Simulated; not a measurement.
# Bi4O10Ge2, PBE: a self-consistent calculation at fixed positions

Program: an electronic-structure code (development build), plane waves with its own PAW datasets. The cell is strained, with displaced atoms. It was generated, and needn't be a real material.

## Input

Lengths are in Å, energies in eV and positions fractional. Keys for the starting density, mixing and convergence are left out.

```yaml
crystal:
  lattice:
    - [0.132645, 5.245858, 0.159576]
    - [8.061956, -2.433766, -0.013608]
    - [-0.045418, -0.156177, -5.502644]
  atoms:
    - { symbol: Bi, position: [0.393082, 0.337437, 0.765179] }
    - { symbol: Bi, position: [0.633904, 0.665366, 0.266927] }
    - { symbol: Bi, position: [0.054087, 0.656752, 0.727774] }
    - { symbol: Bi, position: [0.969581, 0.323022, 0.261049] }
    - { symbol: O, position: [0.587104, 0.984472, 0.471345] }
    - { symbol: O, position: [0.434957, 0.008758, 0.944494] }
    - { symbol: O, position: [0.270455, 0.183213, 0.324849] }
    - { symbol: O, position: [0.756745, 0.815319, 0.831861] }
    - { symbol: O, position: [0.0892, 0.80795, 0.341801] }
    - { symbol: O, position: [0.914085, 0.1901, 0.844409] }
    - { symbol: Ge, position: [0.703593, 0.001407, 0.796435] }
    - { symbol: Ge, position: [0.309234, 0.0075, 0.297888] }
    - { symbol: O, position: [0.750175, 0.510223, 0.535422] }
    - { symbol: O, position: [0.266706, 0.483199, 0.025972] }
    - { symbol: O, position: [0.226191, 0.49654, 0.548716] }
    - { symbol: O, position: [0.781569, 0.503692, 0.000976] }
kpoints:
  mp_grid: { grid: [4, 3, 4], shift: [0.0, 0.5, 0.5] }
magnetization:
  spin_polarized: false
scf:
  occupations: { method: fermi_dirac }
  lower_state_search: "off"
hamiltonian:
  pseudopotentials: { kind: paw }
  xc: pbe
basis:
  ecutwfc: 420
```

## Result

- Free energy: -63845.0559 eV per cell, -3990.3160 eV per atom (its zero depends on the PAW datasets)
- Energy extrapolated to zero smearing: -63845.0559 eV per cell
- Valence electrons: 148
- k-points at the start of the run: 24
- Spin: not polarised

Electrons near each atom are the smooth valence density's integral over a sphere (radii in Å: Bi 1.40, O 0.95, Ge 1.40). The spheres may overlap, only waves up to 11 Å⁻¹ are summed, and the values aren't ionic charges.

| Atom | Electrons |
|---|---|
| Bi 1 | 12.76 |
| Bi 2 | 12.63 |
| Bi 3 | 12.98 |
| Bi 4 | 12.67 |
| O 5 | 5.79 |
| O 6 | 5.77 |
| O 7 | 5.94 |
| O 8 | 5.77 |
| O 9 | 5.68 |
| O 10 | 5.75 |
| Ge 11 | 15.48 |
| Ge 12 | 15.09 |
| O 13 | 5.78 |
| O 14 | 5.68 |
| O 15 | 5.76 |
| O 16 | 5.63 |

Long-wave Fourier components of the smooth valence density, as the integral over the cell of the density times exp(-iG·r), in electrons:

| h k l | d, Å | Re | Im |
|---|---|---|---|
| 0 1 0 | 8.120 | -3.83 | -1.31 |
| 0 0 1 | 5.495 | -2.18 | 2.86 |
| 1 0 0 | 5.053 | -1.76 | 0.74 |
| 1 -1 0 | 4.914 | -3.09 | 0.56 |
| 0 1 -1 | 4.581 | 1.56 | -2.35 |
| 0 1 1 | 4.521 | -0.10 | -6.86 |
| 0 2 0 | 4.060 | 18.2 | -1.59 |
| 1 1 0 | 3.857 | -29.4 | 2.22 |
| 1 0 -1 | 3.837 | 12.0 | 8.40 |
| 1 -1 -1 | 3.758 | 13.3 | 10.7 |
| 1 -2 0 | 3.676 | -26.8 | 1.77 |
| 1 0 1 | 3.612 | -15.0 | 7.26 |
| 1 -1 1 | 3.575 | -9.37 | 5.33 |
| 0 2 -1 | 3.288 | 2.15 | -2.82 |

This state isn't known to be the ground state.
